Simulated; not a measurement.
# Pd4Ca2, r2SCAN: a self-consistent calculation at fixed positions

Program: an electronic-structure code (development build), plane waves with its own PAW datasets. The cell is strained, with displaced atoms. It was generated, and needn't be a real material.

## Input

Lengths are in Å, energies in eV and positions fractional. Keys for the starting density, mixing and convergence are left out.

```yaml
crystal:
  lattice:
    - [-2.122485, 6.257574, 4.852357]
    - [4.228475, -0.008796, 0.004249]
    - [2.104893, 2.110571, -4.891754]
  atoms:
    - { symbol: Pd, position: [0.381112, 0.247392, 0.88372] }
    - { symbol: Pd, position: [0.899698, 0.267235, 0.369898] }
    - { symbol: Pd, position: [0.117703, 0.770732, 0.621839] }
    - { symbol: Pd, position: [0.617068, 0.757375, 0.117656] }
    - { symbol: Ca, position: [9.3e-05, 0.988319, 0.993068] }
    - { symbol: Ca, position: [0.494939, 0.974606, 0.504452] }
kpoints:
  mp_grid: { grid: [3, 5, 4], shift: [0.0, 0.0, 0.0] }
magnetization:
  spin_polarized: false
scf:
  occupations: { method: fermi_dirac }
  lower_state_search: "off"
hamiltonian:
  pseudopotentials: { kind: paw }
  xc: r2scan
basis:
  ecutwfc: 500
```

## Result

- Free energy: -31586.7182 eV per cell, -5264.4530 eV per atom (its zero depends on the PAW datasets)
- Energy extrapolated to zero smearing: -31586.6654 eV per cell
- Valence electrons: 92
- k-points at the start of the run: 31
- Spin: not polarised

Electrons near each atom are the smooth valence density's integral over a sphere (radii in Å: Pd 1.40, Ca 1.40). The spheres may overlap, only waves up to 11 Å⁻¹ are summed, and the values aren't ionic charges.

| Atom | Electrons |
|---|---|
| Pd 1 | 17.09 |
| Pd 2 | 17.09 |
| Pd 3 | 17.10 |
| Pd 4 | 17.08 |
| Ca 5 | 8.31 |
| Ca 6 | 8.29 |

Long-wave Fourier components of the smooth valence density, as the integral over the cell of the density times exp(-iG·r), in electrons:

| h k l | d, Å | Re | Im |
|---|---|---|---|
| 1 0 0 | 7.666 | 1.22 | -1.86 |
| 0 0 1 | 5.163 | 1.24 | -0.12 |
| 1 0 -1 | 4.884 | -45.7 | 2.27 |
| 0 1 0 | 3.883 | 14.4 | 1.50 |
| 1 -1 -1 | 3.878 | 9.26 | -1.58 |
| 1 0 1 | 3.859 | 8.04 | 0.38 |
| 2 0 0 | 3.833 | 21.1 | -0.16 |
| 1 -1 0 | 3.716 | 0.82 | -0.38 |
| 0 1 1 | 3.701 | -0.60 | 1.36 |
| 2 0 -1 | 3.527 | -2.49 | 2.39 |
| 2 -1 -1 | 3.261 | -3.00 | -1.02 |
| 1 1 0 | 3.258 | -1.57 | -3.31 |
| 2 -1 0 | 2.980 | -34.6 | -1.80 |
| 1 1 1 | 2.968 | -34.9 | 5.29 |

This state isn't known to be the ground state.
